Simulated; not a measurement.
# Ru2TbGeCd, PBE: a self-consistent calculation at fixed positions

Program: an electronic-structure code (development build), plane waves with its own PAW datasets. The cell is a crystal's, with a point defect. It was generated, and needn't be a real material.

## Input

Lengths are in Å, energies in eV and positions fractional. Keys for the starting density, mixing and convergence are left out.

```yaml
crystal:
  lattice:
    - [0.047887, 4.262036, 0.0048]
    - [4.239619, 0.047887, 0.008009]
    - [2.13438, 2.149344, -4.954205]
  atoms:
    - { symbol: Ru, position: [0.771321, 0.200972, 0.50484], spin: 2, spin_axis: [0.2929, 0.68293, -0.66919] }
    - { symbol: Ru, position: [0.250882, 0.810272, 0.486552], spin: 2, spin_axis: [-0.38655, 0.13866, 0.91178] }
    - { symbol: Tb, position: [0.983313, 0.002379, 0.014914], spin: 6, spin_axis: [0.2929, 0.68293, -0.66919] }
    - { symbol: Ge, position: [0.389901, 0.351653, 0.259536] }
    - { symbol: Cd, position: [0.617842, 0.617198, 0.747992] }
kpoints:
  mp_grid: { grid: [5, 5, 4], shift: [0.5, 0.0, 0.5] }
magnetization:
  noncollinear: true
  spin_orbit: false
scf:
  occupations: { method: fermi_dirac }
hamiltonian:
  pseudopotentials: { kind: paw }
  xc: pbe
basis:
  ecutwfc: 420
```

## Result

- Free energy: -34249.4442 eV per cell, -6849.8888 eV per atom (its zero depends on the PAW datasets)
- Energy extrapolated to zero smearing: -34249.3086 eV per cell
- Valence electrons: 85
- k-points at the start of the run: 50
- Spin: spinor wavefunctions
- Total spin moment of the cell: about (1.7, 4.1, -4.0) μB

Electrons near each atom are the smooth valence density's integral over a sphere (radii in Å: Ru 1.40, Tb 1.40, Ge 1.40, Cd 1.40). The spheres may overlap, only waves up to 11 Å⁻¹ are summed, and the values aren't ionic charges. The spin moments are the program's own, under a smooth weight round each atom that overlaps its neighbours', so an atom can show some of a neighbour's spin and they needn't add up to the total.

| Atom | Electrons | Spin moment (x, y, z), μB |
|---|---|---|
| Ru 1 | 15.49 | 0.01, 0.01, -0.01 |
| Ru 2 | 15.54 | 0.01, 0.01, -0.01 |
| Tb 3 | 16.70 | 1.65, 3.85, -3.76 |
| Ge 4 | 13.71 | 0.00, 0.00, 0.00 |
| Cd 5 | 19.49 | 0.00, 0.00, 0.00 |

Long-wave Fourier components of the smooth valence density, as its integral over the cell times exp(-iG·r), in electrons:

| h k l | d, Å | Re | Im |
|---|---|---|---|
| 0 0 1 | 4.961 | -12.1 | 2.93 |
| 1 0 0 | 3.918 | -4.88 | 4.84 |
| 1 0 1 | 3.912 | -6.05 | -2.47 |
| 0 1 0 | 3.903 | 3.56 | 1.12 |
| 0 1 1 | 3.893 | -11.8 | -6.03 |
| 1 1 1 | 3.040 | 15.8 | 2.87 |
| 1 -1 0 | 2.972 | 16.4 | -0.40 |
| 1 0 -1 | 2.615 | 24.3 | 4.40 |
| 0 1 -1 | 2.612 | 19.3 | 5.25 |
| 1 0 2 | 2.610 | 29.7 | -4.02 |
| 0 1 2 | 2.603 | 29.0 | -3.41 |
| 1 1 0 | 2.597 | 26.7 | -3.97 |
| 1 1 2 | 2.587 | 24.4 | 1.28 |
| 1 -1 1 | 2.551 | 21.9 | 3.71 |

This state isn't known to be the ground state. An open f shell has many self-consistent states, and a run often ends in a higher one.
